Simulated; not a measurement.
# NiCl2Se4, r2SCAN: a self-consistent calculation at fixed positions

Program: an electronic-structure code (development build), plane waves with its own PAW datasets. The cell is a known structure type with other elements put in, then strained and with its atoms displaced. It was generated, and needn't be a real material.

## Input

Lengths are in Å, energies in eV and positions fractional. Keys for the starting density, mixing and convergence are left out.

```yaml
crystal:
  lattice:
    - [-0.044582, 3.848535, -0.040781]
    - [6.663836, -0.077432, -0.030773]
    - [-3.21085, 2.02806, -6.211717]
  atoms:
    - { symbol: Ni, position: [0.550496, 0.536007, 0.0259] }
    - { symbol: Cl, position: [0.273805, 0.768463, 0.520946] }
    - { symbol: Cl, position: [0.824388, 0.18581, 0.446357] }
    - { symbol: Se, position: [0.901107, 0.465443, 0.27944] }
    - { symbol: Se, position: [0.149551, 0.530689, 0.741119] }
    - { symbol: Se, position: [0.460148, 0.914436, 0.229412] }
    - { symbol: Se, position: [0.596881, 0.051804, 0.755175] }
kpoints:
  mp_grid: { grid: [5, 3, 3], shift: [0.0, 0.0, 0.0] }
magnetization:
  spin_polarized: false
scf:
  occupations: { method: fermi_dirac, width: 0.0541 }
  lower_state_search: "off"
hamiltonian:
  pseudopotentials: { kind: paw }
  xc: r2scan
basis:
  ecutwfc: 500
```

## Result

- Free energy: -29919.6409 eV per cell, -4274.2344 eV per atom (its zero depends on the PAW datasets)
- Energy extrapolated to zero smearing: -29919.6135 eV per cell
- Valence electrons: 96
- k-points at the start of the run: 23
- Spin: not polarised

Electrons near each atom are the smooth valence density's integral over a sphere (radii in Å: Ni 1.38, Cl 1.28, Se 1.40). The spheres may overlap, only waves up to 11 Å⁻¹ are summed, and the values aren't ionic charges.

| Atom | Electrons |
|---|---|
| Ni 1 | 17.28 |
| Cl 2 | 6.13 |
| Cl 3 | 6.12 |
| Se 4 | 14.74 |
| Se 5 | 14.71 |
| Se 6 | 14.86 |
| Se 7 | 14.68 |

Long-wave Fourier components of the smooth valence density, as its integral over the cell times exp(-iG·r), in electrons:

| h k l | d, Å | Re | Im |
|---|---|---|---|
| 0 0 1 | 6.205 | 4.03 | -3.47 |
| 0 1 0 | 5.938 | -15.4 | 6.51 |
| 0 1 -1 | 5.801 | -17.4 | 1.18 |
| 1 0 1 | 3.697 | -9.70 | 4.89 |
| 1 0 0 | 3.652 | -17.3 | 5.37 |
| 0 1 1 | 3.559 | -7.74 | 6.56 |
| 0 1 -2 | 3.471 | -17.5 | 1.44 |
| 1 -1 1 | 3.366 | 9.35 | -3.35 |
| 0 2 -1 | 3.330 | -6.64 | -6.41 |
| 1 1 0 | 3.297 | -7.79 | -5.65 |
| 0 0 2 | 3.103 | -23.7 | -2.50 |
| 0 2 0 | 2.969 | 39.8 | -4.20 |
| 1 -1 2 | 2.964 | 45.9 | -13.8 |
| 1 -1 0 | 2.953 | -30.2 | 10.5 |

This state isn't known to be the ground state.
